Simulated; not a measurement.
# Be8Fe4, LDA: a self-consistent calculation at fixed positions

Program: an electronic-structure code (development build), plane waves with its own PAW datasets. The cell is strained, with displaced atoms. It was generated, and needn't be a real material.

## Input

Lengths are in Å, energies in eV and positions fractional. Keys for the starting density, mixing and convergence are left out.

```yaml
crystal:
  lattice:
    - [4.255065, 0.037858, -0.003553]
    - [-2.094747, 3.668307, 0.017299]
    - [-0.005782, 0.029162, 6.880033]
  atoms:
    - { symbol: Be, position: [0.817821, 0.633275, 0.256706] }
    - { symbol: Be, position: [0.163998, 0.828825, 0.75281] }
    - { symbol: Be, position: [0.331776, 0.175042, 0.251517] }
    - { symbol: Be, position: [0.186948, 0.345428, 0.760981] }
    - { symbol: Be, position: [0.84234, 0.18193, 0.254221] }
    - { symbol: Be, position: [0.671661, 0.832398, 0.744504] }
    - { symbol: Be, position: [0.028313, 0.982846, 0.00821] }
    - { symbol: Be, position: [0.986279, 0.977342, 0.493738] }
    - { symbol: Fe, position: [0.356321, 0.675356, 0.066822] }
    - { symbol: Fe, position: [0.665824, 0.32973, 0.57184] }
    - { symbol: Fe, position: [0.321205, 0.670855, 0.456483] }
    - { symbol: Fe, position: [0.685707, 0.357511, 0.930887] }
kpoints:
  mp_grid: { grid: [5, 5, 3], shift: [0.0, 0.0, 0.5] }
magnetization:
  spin_polarized: false
scf:
  occupations: { method: gaussian, width: 0.0893 }
  lower_state_search: "off"
hamiltonian:
  pseudopotentials: { kind: paw }
  xc: lda
basis:
  ecutwfc: 420
```

## Result

- Free energy: -18387.0661 eV per cell, -1532.2555 eV per atom (its zero depends on the PAW datasets)
- Energy extrapolated to zero smearing: -18387.0342 eV per cell
- Valence electrons: 80
- k-points at the start of the run: 38
- Spin: not polarised

Electrons near each atom are the smooth valence density's integral over a sphere (radii in Å: Be 1.31, Fe 1.40). The spheres may overlap, only waves up to 11 Å⁻¹ are summed, and the values aren't ionic charges.

| Atom | Electrons |
|---|---|
| Be 1 | 2.51 |
| Be 2 | 2.57 |
| Be 3 | 2.48 |
| Be 4 | 2.48 |
| Be 5 | 2.44 |
| Be 6 | 2.52 |
| Be 7 | 2.45 |
| Be 8 | 2.47 |
| Fe 9 | 15.89 |
| Fe 10 | 15.98 |
| Fe 11 | 15.94 |
| Fe 12 | 15.95 |

Long-wave Fourier components of the smooth valence density, as its integral over the cell times exp(-iG·r), in electrons:

| h k l | d, Å | Re | Im |
|---|---|---|---|
| 0 0 1 | 6.880 | -0.67 | 2.52 |
| 1 0 0 | 3.714 | -22.1 | 1.10 |
| 0 1 0 | 3.687 | -23.4 | 1.59 |
| 1 -1 0 | 3.657 | -22.4 | -0.69 |
| 0 0 2 | 3.440 | 30.9 | -2.84 |
| 1 0 1 | 3.272 | -15.2 | 1.86 |
| 1 0 -1 | 3.264 | 13.9 | 2.47 |
| 0 1 1 | 3.261 | 13.1 | -1.31 |
| 0 1 -1 | 3.238 | -15.2 | 2.33 |
| 1 -1 -1 | 3.237 | -12.0 | 1.16 |
| 1 -1 1 | 3.221 | 17.1 | -0.99 |
| 1 0 2 | 2.527 | -14.8 | 1.75 |
| 0 1 2 | 2.526 | -12.7 | 3.05 |
| 1 0 -2 | 2.520 | -12.0 | -5.19 |

This state isn't known to be the ground state.
